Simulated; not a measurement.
# PtGeZr, a composed functional: a self-consistent calculation at fixed positions

Program: an electronic-structure code (development build), plane waves with its own PAW datasets. The cell is a known structure type with other elements put in, at an estimated volume. It was generated, and needn't be a real material.

## Input

Lengths are in Å, energies in eV and positions fractional. Keys for the starting density, mixing and convergence are left out.

```yaml
crystal:
  lattice:
    - [0.0, 2.973717, 2.973717]
    - [2.973717, 0.0, 2.973717]
    - [2.973717, 2.973717, 0.0]
  atoms:
    - { symbol: Pt, position: [0.5, 0.5, 0.5] }
    - { symbol: Ge, position: [0.0, 0.0, 0.0] }
    - { symbol: Zr, position: [0.25, 0.25, 0.25] }
kpoints:
  mp_grid: { grid: [5, 5, 5], shift: [0.0, 0.0, 0.0] }
magnetization:
  spin_polarized: false
scf:
  occupations: { method: fermi_dirac }
  lower_state_search: "off"
hamiltonian:
  pseudopotentials: { kind: paw }
  xc:
    exchange: { pbe: { weight: 1.0, kappa: 1.232, mu: 0.2375 } }
    correlation: pbesol
basis:
  ecutwfc: 420
```

## Result

- Free energy: -21099.6606 eV per cell, -7033.2202 eV per atom (its zero depends on the PAW datasets)
- Energy extrapolated to zero smearing: -21099.6439 eV per cell
- Valence electrons: 44
- k-points at the start of the run: 10
- Spin: not polarised

Electrons near each atom are the smooth valence density's integral over a sphere (radii in Å: Pt 1.40, Ge 1.40, Zr 1.40). The spheres may overlap, only waves up to 11 Å⁻¹ are summed, and the values aren't ionic charges.

| Atom | Electrons |
|---|---|
| Pt 1 | 17.28 |
| Ge 2 | 13.39 |
| Zr 3 | 10.73 |

Long-wave Fourier components of the smooth valence density, as the integral over the cell of the density times exp(-iG·r), in electrons:

| h k l | d, Å | Re | Im |
|---|---|---|---|
| 0 1 0 | 3.434 | -1.75 | -6.87 |
| 1 0 0 | 3.434 | -1.75 | -6.87 |
| 1 1 1 | 3.434 | -1.75 | 6.87 |
| 0 0 1 | 3.434 | -1.75 | -6.87 |
| 0 1 1 | 2.974 | 14.5 | 0.00 |
| 1 0 1 | 2.974 | 14.5 | 0.00 |
| 1 1 0 | 2.974 | 14.5 | 0.00 |
| 1 1 2 | 2.103 | 18.0 | 0.00 |
| 1 2 1 | 2.103 | 18.0 | 0.00 |
| 1 -1 0 | 2.103 | 18.0 | 0.00 |
| 2 1 1 | 2.103 | 18.0 | 0.00 |
| 0 1 -1 | 2.103 | 18.0 | 0.00 |
| 1 0 -1 | 2.103 | 18.0 | 0.00 |
| 0 1 2 | 1.793 | 1.49 | 2.41 |

This state isn't known to be the ground state.
